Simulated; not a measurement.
# Zr4Hf4Ag4, PBE: a self-consistent calculation at fixed positions

Program: an electronic-structure code (development build), plane waves with its own PAW datasets. The cell is disordered. It was generated, and needn't be a real material.

## Input

Lengths are in Å, energies in eV and positions fractional. Keys for the starting density, mixing and convergence are left out.

```yaml
crystal:
  lattice:
    - [7.647928, 0.494638, -0.051826]
    - [-1.328356, 5.57971, -0.907717]
    - [-0.804995, 1.515129, 5.563752]
  atoms:
    - { symbol: Zr, position: [0.681686, 0.90616, 0.639958] }
    - { symbol: Zr, position: [0.263119, 0.972824, 0.717475] }
    - { symbol: Zr, position: [0.95343, 0.063114, 0.004879] }
    - { symbol: Zr, position: [0.586383, 0.129677, 0.013879] }
    - { symbol: Hf, position: [0.297733, 0.21821, 0.253392] }
    - { symbol: Hf, position: [0.717487, 0.673735, 0.240914] }
    - { symbol: Hf, position: [0.820834, 0.460442, 0.715484] }
    - { symbol: Hf, position: [0.430804, 0.557454, 0.879691] }
    - { symbol: Ag, position: [0.026178, 0.57317, 0.116195] }
    - { symbol: Ag, position: [0.979668, 0.14711, 0.459738] }
    - { symbol: Ag, position: [0.145744, 0.550601, 0.548209] }
    - { symbol: Ag, position: [0.35781, 0.754756, 0.251155] }
kpoints:
  mp_grid: { grid: [3, 3, 3], shift: [0.0, 0.0, 0.5] }
magnetization:
  spin_polarized: false
scf:
  occupations: { method: fermi_dirac }
  lower_state_search: "off"
hamiltonian:
  pseudopotentials: { kind: paw }
  xc: pbe
basis:
  ecutwfc: 420
```

## Result

- Free energy: -109977.2227 eV per cell, -9164.7686 eV per atom (its zero depends on the PAW datasets)
- Energy extrapolated to zero smearing: -109977.0224 eV per cell
- Valence electrons: 228
- k-points at the start of the run: 14
- Spin: not polarised

Electrons near each atom are the smooth valence density's integral over a sphere (radii in Å: Zr 1.40, Hf 1.40, Ag 1.40). The spheres may overlap, only waves up to 11 Å⁻¹ are summed, and the values aren't ionic charges.

| Atom | Electrons |
|---|---|
| Zr 1 | 10.22 |
| Zr 2 | 10.11 |
| Zr 3 | 10.25 |
| Zr 4 | 10.29 |
| Hf 5 | 24.06 |
| Hf 6 | 24.05 |
| Hf 7 | 24.07 |
| Hf 8 | 24.16 |
| Ag 9 | 18.32 |
| Ag 10 | 18.38 |
| Ag 11 | 18.43 |
| Ag 12 | 18.38 |

Long-wave Fourier components of the smooth valence density, as its integral over the cell times exp(-iG·r), in electrons:

| h k l | d, Å | Re | Im |
|---|---|---|---|
| 1 0 0 | 7.514 | 6.91 | -8.63 |
| 0 0 1 | 5.737 | 3.92 | -19.1 |
| 0 1 0 | 5.690 | -36.9 | 12.7 |
| 1 -1 0 | 4.907 | 5.60 | 13.9 |
| 1 0 -1 | 4.819 | -6.50 | 1.16 |
| 1 0 1 | 4.339 | -44.0 | 4.34 |
| 0 1 1 | 4.291 | -0.74 | -5.39 |
| 1 1 0 | 4.239 | -15.1 | -24.1 |
| 1 -1 -1 | 4.085 | 7.79 | 14.5 |
| 0 1 -1 | 3.828 | -16.1 | 20.8 |
| 2 0 0 | 3.757 | -15.7 | 26.0 |
| 1 -1 1 | 3.452 | 4.03 | -32.9 |
| 1 1 1 | 3.449 | 11.2 | 44.4 |
| 2 -1 0 | 3.378 | -9.06 | 3.13 |

This state isn't known to be the ground state.
